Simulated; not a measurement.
# Hf2Si2Se2, r2SCAN with spin-orbit coupling: a self-consistent calculation at fixed positions

Program: an electronic-structure code (development build), plane waves with its own PAW datasets. The cell matches entry 1538433 of the Crystallography Open Database, at 1.041 times its volume per atom.

## Input

Lengths are in Å, energies in eV and positions fractional. Keys for the starting density, mixing and convergence are left out.

```yaml
crystal:
  lattice:
    - [3.679378, 0.0, 0.0]
    - [0.0, 3.679378, 0.0]
    - [0.0, 0.0, 8.433174]
  atoms:
    - { symbol: Hf, position: [0.0, 0.5, 0.259] }
    - { symbol: Hf, position: [0.5, 0.0, 0.741] }
    - { symbol: Si, position: [0.0, 0.0, 0.0] }
    - { symbol: Si, position: [0.5, 0.5, 0.0] }
    - { symbol: Se, position: [0.0, 0.5, 0.615] }
    - { symbol: Se, position: [0.5, 0.0, 0.385] }
kpoints:
  mp_grid: { grid: [5, 5, 2], shift: [0.5, 0.5, 0.5] }
magnetization:
  noncollinear: true
  spin_orbit: true
scf:
  occupations: { method: fermi_dirac }
hamiltonian:
  pseudopotentials: { kind: paw_fr }
  xc: r2scan
basis:
  ecutwfc: 500
```

## Result

- Free energy: -43648.8401 eV per cell, -7274.8067 eV per atom (its zero depends on the PAW datasets)
- Energy extrapolated to zero smearing: -43648.8162 eV per cell
- Valence electrons: 92
- k-points at the start of the run: 6
- Spin: spinor wavefunctions, with every site's spin moment under 0.01 μB

Electrons near each atom are the smooth valence density's integral over a sphere (radii in Å: Hf 1.40, Si 1.40, Se 1.40). The spheres may overlap, only waves up to 11 Å⁻¹ are summed, and the values aren't ionic charges.

| Atom | Electrons |
|---|---|
| Hf 1 | 23.87 |
| Hf 2 | 23.87 |
| Si 3 | 3.47 |
| Si 4 | 3.47 |
| Se 5 | 15.22 |
| Se 6 | 15.22 |

Long-wave Fourier components of the smooth valence density, as its integral over the cell times exp(-iG·r), in electrons:

| h k l | d, Å | Re | Im |
|---|---|---|---|
| 0 0 1 | 8.433 | -18.6 | 0.00 |
| 0 0 2 | 4.217 | -33.7 | 0.00 |
| 0 1 1 | 3.372 | 0.00 | 21.7 |
| 0 1 -1 | 3.372 | 0.00 | -21.7 |
| 1 0 1 | 3.372 | 0.00 | -21.7 |
| 1 0 -1 | 3.372 | 0.00 | 21.7 |
| 0 0 3 | 2.811 | 18.8 | 0.00 |
| 0 1 2 | 2.772 | 0.00 | 16.9 |
| 0 1 -2 | 2.772 | 0.00 | -16.9 |
| 1 0 2 | 2.772 | 0.00 | -16.9 |
| 1 0 -2 | 2.772 | 0.00 | 16.9 |
| 1 1 0 | 2.602 | -49.7 | 0.00 |
| 1 -1 0 | 2.602 | -49.7 | 0.00 |
| 1 1 1 | 2.486 | 17.0 | 0.00 |

This state isn't known to be the ground state.
